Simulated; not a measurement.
# Nd2In6Cr2, PBE: a self-consistent calculation at fixed positions

Program: an electronic-structure code (development build), plane waves with its own PAW datasets. The cell is a known structure type with other elements put in, then strained and with its atoms displaced. It was generated, and needn't be a real material.

## Input

Lengths are in Å, energies in eV and positions fractional. Keys for the starting density, mixing and convergence are left out.

```yaml
crystal:
  lattice:
    - [6.639806, 0.005604, 0.238068]
    - [-3.31505, 5.912426, -0.118084]
    - [0.221165, 0.001019, 5.96313]
  atoms:
    - { symbol: Nd, position: [0.331469, 0.668598, 0.757561] }
    - { symbol: Nd, position: [0.666557, 0.329178, 0.25434] }
    - { symbol: In, position: [0.190739, 0.383192, 0.250371] }
    - { symbol: In, position: [0.809614, 0.202314, 0.753571] }
    - { symbol: In, position: [0.607459, 0.801081, 0.24995] }
    - { symbol: In, position: [0.804984, 0.613569, 0.744435] }
    - { symbol: In, position: [0.1999, 0.801411, 0.244474] }
    - { symbol: In, position: [0.382018, 0.193682, 0.750537] }
    - { symbol: Cr, position: [0.004915, 0.008247, 0.993901] }
    - { symbol: Cr, position: [0.999753, 0.006914, 0.494714] }
kpoints:
  mp_grid: { grid: [3, 3, 3], shift: [0.5, 0.0, 0.5] }
magnetization:
  spin_polarized: false
scf:
  occupations: { method: fermi_dirac }
  lower_state_search: "off"
hamiltonian:
  pseudopotentials: { kind: paw }
  xc: pbe
basis:
  ecutwfc: 420
```

## Result

- Free energy: -55000.7910 eV per cell, -5500.0791 eV per atom (its zero depends on the PAW datasets)
- Energy extrapolated to zero smearing: -55000.0934 eV per cell
- Valence electrons: 134
- k-points at the start of the run: 14
- Spin: not polarised

Electrons near each atom are the smooth valence density's integral over a sphere (radii in Å: Nd 1.40, In 1.40, Cr 1.40). The spheres may overlap, only waves up to 11 Å⁻¹ are summed, and the values aren't ionic charges.

| Atom | Electrons |
|---|---|
| Nd 1 | 11.51 |
| Nd 2 | 11.51 |
| In 3 | 11.64 |
| In 4 | 11.64 |
| In 5 | 11.63 |
| In 6 | 11.59 |
| In 7 | 11.63 |
| In 8 | 11.65 |
| Cr 9 | 13.23 |
| Cr 10 | 13.20 |

Long-wave Fourier components of the smooth valence density, as its integral over the cell times exp(-iG·r), in electrons:

| h k l | d, Å | Re | Im |
|---|---|---|---|
| 0 0 1 | 5.951 | 0.49 | 0.05 |
| 0 1 0 | 5.915 | 11.7 | -1.40 |
| 1 0 0 | 5.785 | 12.4 | -1.11 |
| 1 -1 0 | 5.777 | 11.8 | 1.31 |
| 1 0 1 | 4.287 | -7.74 | -0.54 |
| 1 -1 1 | 4.283 | 7.92 | 1.18 |
| 0 1 1 | 4.196 | 8.08 | 0.30 |
| 0 1 -1 | 4.195 | -7.38 | 0.49 |
| 1 0 -1 | 4.022 | 7.67 | -2.22 |
| 1 -1 -1 | 4.020 | -9.20 | -0.12 |
| 1 1 0 | 3.391 | 22.6 | -2.83 |
| 1 -2 0 | 3.386 | 23.2 | 1.72 |
| 2 -1 0 | 3.313 | 22.6 | 0.66 |
| 1 1 1 | 2.995 | 0.96 | -0.45 |

This state isn't known to be the ground state.
